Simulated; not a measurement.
# Si4Eu2, PBE: a self-consistent calculation at fixed positions

Program: an electronic-structure code (development build), plane waves with its own PAW datasets. The cell is a known structure type with other elements put in, at an estimated volume. It was generated, and needn't be a real material.

## Input

Lengths are in Å, energies in eV and positions fractional. Keys for the starting density, mixing and convergence are left out.

```yaml
crystal:
  lattice:
    - [2.05258579, 3.55518095, 4.34725699]
    - [-2.05258579, 3.55518095, 0.0]
    - [2.05258579, 3.55518095, -4.34725699]
  atoms:
    - { symbol: Si, position: [0.41665, 0.3334, 0.91665], spin: 0.0 }
    - { symbol: Si, position: [0.91665, 0.3334, 0.41665], spin: 0.0 }
    - { symbol: Si, position: [0.0833, 0.6667, 0.5833], spin: 0.0 }
    - { symbol: Si, position: [0.5833, 0.6667, 0.0833], spin: 0.0 }
    - { symbol: Eu, position: [0.0, 0.0, 0.0], spin: 7.0 }
    - { symbol: Eu, position: [0.5, 0.0, 0.5], spin: -7.0 }
kpoints:
  mp_grid: { grid: [3, 5, 3], shift: [0.5, 0.5, 0.5] }
magnetization:
  spin_polarized: true
scf:
  occupations: { method: fermi_dirac }
hamiltonian:
  pseudopotentials: { kind: paw }
  xc: pbe
basis:
  ecutwfc: 420
```

## Result

- Free energy: -20079.2937 eV per cell, -3346.5489 eV per atom (its zero depends on the PAW datasets)
- Energy extrapolated to zero smearing: -20079.2183 eV per cell
- Valence electrons: 50
- k-points at the start of the run: 16
- Spin: collinear
- Total spin moment of the cell: about 0.0 μB

Electrons near each atom are the smooth valence density's integral over a sphere (radii in Å: Si 1.40, Eu 1.40). The spheres may overlap, only waves up to 11 Å⁻¹ are summed, and the values aren't ionic charges. The spin moments are the program's own, from other spheres that don't overlap.

| Atom | Electrons | Spin moment, μB |
|---|---|---|
| Si 1 | 3.50 | 0.00 |
| Si 2 | 3.50 | 0.00 |
| Si 3 | 3.50 | 0.00 |
| Si 4 | 3.50 | 0.00 |
| Eu 5 | 14.82 | 6.67 |
| Eu 6 | 14.82 | -6.67 |

Long-wave Fourier components of the smooth valence density, as its integral over the cell times exp(-iG·r), in electrons:

| h k l | d, Å | Re | Im |
|---|---|---|---|
| 1 0 -1 | 4.347 | 16.4 | 0.00 |
| 0 1 0 | 3.555 | 18.9 | 0.00 |
| 1 0 1 | 3.555 | 18.9 | 0.00 |
| 1 1 1 | 3.555 | 18.9 | 0.00 |
| 0 0 2 | 2.752 | 19.4 | 0.00 |
| 1 1 -1 | 2.752 | 19.4 | 0.00 |
| 2 0 0 | 2.752 | 19.4 | 0.00 |
| 1 -1 -1 | 2.752 | 19.4 | 0.00 |
| 0 1 2 | 2.752 | 19.4 | 0.00 |
| 2 1 0 | 2.752 | 19.4 | 0.00 |
| 2 0 -2 | 2.174 | 14.1 | 0.00 |
| 1 -1 1 | 2.053 | 12.7 | 0.00 |
| 2 1 2 | 2.053 | 12.7 | 0.00 |
| 1 2 1 | 2.053 | 12.6 | 0.00 |

This state isn't known to be the ground state.
